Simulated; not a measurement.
# Na2Nb2O6, a composed functional: a self-consistent calculation at fixed positions

Program: an electronic-structure code (development build), plane waves with its own PAW datasets. The cell is disordered. It was generated, and needn't be a real material.

## Input

Lengths are in Å, energies in eV and positions fractional. Keys for the starting density, mixing and convergence are left out.

```yaml
crystal:
  lattice:
    - [5.958327, -0.054327, 0.138164]
    - [-0.011839, 4.116361, -0.160188]
    - [-1.11955, -0.386447, 5.983684]
  atoms:
    - { symbol: Na, position: [0.129243, 0.588359, 0.535595] }
    - { symbol: Na, position: [0.503641, 0.117118, 0.529552] }
    - { symbol: Nb, position: [0.396946, 0.091921, 0.016271] }
    - { symbol: Nb, position: [0.832644, 0.80751, 0.875465] }
    - { symbol: O, position: [0.965171, 0.333137, 0.05933] }
    - { symbol: O, position: [0.836127, 0.925324, 0.400616] }
    - { symbol: O, position: [0.652608, 0.696843, 0.182292] }
    - { symbol: O, position: [0.192016, 0.588824, 0.016966] }
    - { symbol: O, position: [0.425271, 0.580542, 0.307476] }
    - { symbol: O, position: [0.457547, 0.560456, 0.825757] }
kpoints:
  mp_grid: { grid: [3, 5, 3], shift: [0.5, 0.0, 0.5] }
magnetization:
  spin_polarized: false
scf:
  occupations: { method: gaussian, width: 0.1489 }
  lower_state_search: "off"
hamiltonian:
  pseudopotentials: { kind: paw }
  xc:
    exchange: { pbe: { weight: 1.0, kappa: 1.121, mu: 0.2562 } }
    correlation: { pbe: { weight: 1.0, beta: 0.0564 } }
basis:
  ecutwfc: 420
```

## Result

- Free energy: -15574.8150 eV per cell, -1557.4815 eV per atom (its zero depends on the PAW datasets)
- Energy extrapolated to zero smearing: -15574.7787 eV per cell
- Valence electrons: 80
- k-points at the start of the run: 23
- Spin: not polarised

Electrons near each atom are the smooth valence density's integral over a sphere (radii in Å: Na 1.40, Nb 1.40, O 0.95). The spheres may overlap, only waves up to 11 Å⁻¹ are summed, and the values aren't ionic charges.

| Atom | Electrons |
|---|---|
| Na 1 | 8.32 |
| Na 2 | 8.39 |
| Nb 3 | 10.86 |
| Nb 4 | 10.89 |
| O 5 | 5.42 |
| O 6 | 5.39 |
| O 7 | 5.39 |
| O 8 | 5.48 |
| O 9 | 5.47 |
| O 10 | 5.52 |

Long-wave Fourier components of the smooth valence density, as the integral over the cell of the density times exp(-iG·r), in electrons:

| h k l | d, Å | Re | Im |
|---|---|---|---|
| 0 0 1 | 5.988 | 11.3 | -1.52 |
| 1 0 0 | 5.881 | -8.95 | -1.47 |
| 1 0 -1 | 4.584 | 0.36 | -2.72 |
| 0 1 0 | 4.097 | -3.60 | 12.1 |
| 1 0 1 | 3.892 | 1.66 | 2.07 |
| 0 1 -1 | 3.559 | -0.70 | -0.47 |
| 1 -1 0 | 3.409 | 0.75 | 5.91 |
| 1 1 0 | 3.316 | -11.7 | 17.2 |
| 0 1 1 | 3.228 | -2.61 | 1.55 |
| 1 1 -1 | 3.145 | 2.36 | -11.4 |
| 0 0 2 | 2.994 | 19.0 | 3.95 |
| 1 -1 -1 | 2.972 | 1.28 | 0.94 |
| 1 -1 1 | 2.953 | 12.1 | -1.19 |
| 2 0 0 | 2.940 | 8.38 | 9.54 |

This state isn't known to be the ground state.
